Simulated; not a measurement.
# Ba2Sr2Li2, PBE: a self-consistent calculation at fixed positions

Program: an electronic-structure code (development build), plane waves with its own PAW datasets. The cell is a known structure type with other elements put in, at an estimated volume. It was generated, and needn't be a real material.

## Input

Lengths are in Å, energies in eV and positions fractional. Keys for the starting density, mixing and convergence are left out.

```yaml
crystal:
  lattice:
    - [4.993432, 0.0, 0.0]
    - [-2.496716, 4.324444, 0.0]
    - [0.0, 0.0, 9.189253]
  atoms:
    - { symbol: Ba, position: [0.0, 0.0, 0.0] }
    - { symbol: Ba, position: [0.0, 0.0, 0.5] }
    - { symbol: Sr, position: [0.6667, 0.3333, 0.25] }
    - { symbol: Sr, position: [0.3334, 0.6667, 0.75] }
    - { symbol: Li, position: [0.3333, 0.6667, 0.25] }
    - { symbol: Li, position: [0.6666, 0.3333, 0.75] }
kpoints:
  mp_grid: { grid: [4, 4, 2], shift: [0.0, 0.0, 0.5] }
magnetization:
  spin_polarized: false
scf:
  occupations: { method: methfessel_paxton, width: 0.0207 }
  lower_state_search: "off"
hamiltonian:
  pseudopotentials: { kind: paw }
  xc: pbe
basis:
  ecutwfc: 420
```

## Result

- Free energy: -19394.2056 eV per cell, -3232.3676 eV per atom (its zero depends on the PAW datasets)
- Energy extrapolated to zero smearing: -19394.2058 eV per cell
- Valence electrons: 46
- k-points at the start of the run: 7
- Spin: not polarised

Electrons near each atom are the smooth valence density's integral over a sphere (radii in Å: Ba 1.40, Sr 1.40, Li 1.40). The spheres may overlap, only waves up to 11 Å⁻¹ are summed, and the values aren't ionic charges.

| Atom | Electrons |
|---|---|
| Ba 1 | 7.42 |
| Ba 2 | 7.42 |
| Sr 3 | 8.13 |
| Sr 4 | 8.13 |
| Li 5 | 2.71 |
| Li 6 | 2.71 |

Long-wave Fourier components of the smooth valence density, as its integral over the cell times exp(-iG·r), in electrons:

| h k l | d, Å | Re | Im |
|---|---|---|---|
| 0 0 2 | 4.595 | -6.10 | 0.00 |
| 0 1 0 | 4.324 | 2.57 | 0.00 |
| 1 0 0 | 4.324 | 2.56 | 0.00 |
| 1 -1 0 | 4.324 | 2.56 | 0.00 |
| 0 1 1 | 3.913 | -6.52 | 0.00 |
| 0 1 -1 | 3.913 | 6.52 | 0.00 |
| 1 0 1 | 3.913 | 6.52 | 0.00 |
| 1 0 -1 | 3.913 | -6.52 | 0.00 |
| 1 -1 1 | 3.913 | -6.52 | 0.00 |
| 1 -1 -1 | 3.913 | 6.52 | 0.00 |
| 0 1 2 | 3.149 | 13.9 | 0.00 |
| 0 1 -2 | 3.149 | 13.9 | 0.00 |
| 1 0 2 | 3.149 | 13.9 | 0.00 |
| 1 0 -2 | 3.149 | 13.9 | 0.00 |

This state isn't known to be the ground state.
